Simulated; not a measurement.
# Rb2Pa2F12, a composed functional: a self-consistent calculation at fixed positions

Program: an electronic-structure code (development build), plane waves with its own PAW datasets. The cell matches entry 1008938 of the Crystallography Open Database, at 1.024 times its volume per atom.

## Input

Lengths are in Å, energies in eV and positions fractional. Keys for the starting density, mixing and convergence are left out.

```yaml
crystal:
  lattice:
    - [4.055534, 6.059391, 0.0]
    - [4.055534, -6.059391, 0.0]
    - [0.0, 0.0, -5.906508]
  atoms:
    - { symbol: Rb, position: [0.25, 0.75, 0.5468] }
    - { symbol: Rb, position: [0.75, 0.25, 0.4532] }
    - { symbol: Pa, position: [0.5, 0.0, 0.0] }
    - { symbol: Pa, position: [0.0, 0.5, 0.0] }
    - { symbol: F, position: [0.4294, 0.5706, 0.8541] }
    - { symbol: F, position: [0.0706, 0.9294, 0.8541] }
    - { symbol: F, position: [0.5706, 0.4294, 0.1459] }
    - { symbol: F, position: [0.9294, 0.0706, 0.1459] }
    - { symbol: F, position: [0.6855, 0.9263, 0.7524] }
    - { symbol: F, position: [0.8145, 0.5737, 0.7524] }
    - { symbol: F, position: [0.9263, 0.6855, 0.2476] }
    - { symbol: F, position: [0.5737, 0.8145, 0.2476] }
    - { symbol: F, position: [0.3145, 0.0737, 0.2476] }
    - { symbol: F, position: [0.1855, 0.4263, 0.2476] }
    - { symbol: F, position: [0.0737, 0.3145, 0.7524] }
    - { symbol: F, position: [0.4263, 0.1855, 0.7524] }
kpoints:
  mp_grid: { grid: [3, 3, 3], shift: [0.5, 0.5, 0.0] }
magnetization:
  spin_polarized: false
scf:
  occupations: { method: methfessel_paxton, width: 0.1544 }
  lower_state_search: "off"
hamiltonian:
  pseudopotentials: { kind: paw }
  xc: { exchange: { pbe: 0.59, rpw86: 0.41 }, correlation: pbe }
basis:
  ecutwfc: 420
```

## Result

- Free energy: -43683.6645 eV per cell, -2730.2290 eV per atom (its zero depends on the PAW datasets)
- Energy extrapolated to zero smearing: -43683.6757 eV per cell
- Valence electrons: 128
- k-points at the start of the run: 8
- Spin: not polarised

Electrons near each atom are the smooth valence density's integral over a sphere (radii in Å: Rb 1.40, Pa 1.40, F 0.96). The spheres may overlap, only waves up to 11 Å⁻¹ are summed, and the values aren't ionic charges.

| Atom | Electrons |
|---|---|
| Rb 1 | 7.49 |
| Rb 2 | 7.49 |
| Pa 3 | 9.59 |
| Pa 4 | 9.59 |
| F 5 | 6.53 |
| F 6 | 6.53 |
| F 7 | 6.53 |
| F 8 | 6.53 |
| F 9 | 6.63 |
| F 10 | 6.63 |
| F 11 | 6.63 |
| F 12 | 6.63 |
| F 13 | 6.63 |
| F 14 | 6.63 |
| F 15 | 6.63 |
| F 16 | 6.63 |

Long-wave Fourier components of the smooth valence density, as the integral over the cell of the density times exp(-iG·r), in electrons:

| h k l | d, Å | Re | Im |
|---|---|---|---|
| 1 -1 0 | 6.059 | -12.4 | 0.00 |
| 0 0 1 | 5.907 | 22.2 | 0.00 |
| 0 1 1 | 4.442 | -0.34 | 0.00 |
| 0 1 -1 | 4.442 | 0.34 | 0.00 |
| 1 0 1 | 4.442 | 0.34 | 0.00 |
| 1 0 -1 | 4.442 | -0.34 | 0.00 |
| 1 -1 1 | 4.229 | 6.49 | 0.00 |
| 1 -1 -1 | 4.229 | 6.49 | 0.00 |
| 1 1 0 | 4.056 | -15.3 | 0.00 |
| 0 2 0 | 3.370 | 14.4 | 0.00 |
| 2 0 0 | 3.370 | 14.4 | 0.00 |
| 1 1 1 | 3.343 | -6.61 | 0.00 |
| 1 1 -1 | 3.343 | -6.61 | 0.00 |
| 1 -2 1 | 3.084 | 3.13 | 0.00 |

This state isn't known to be the ground state.
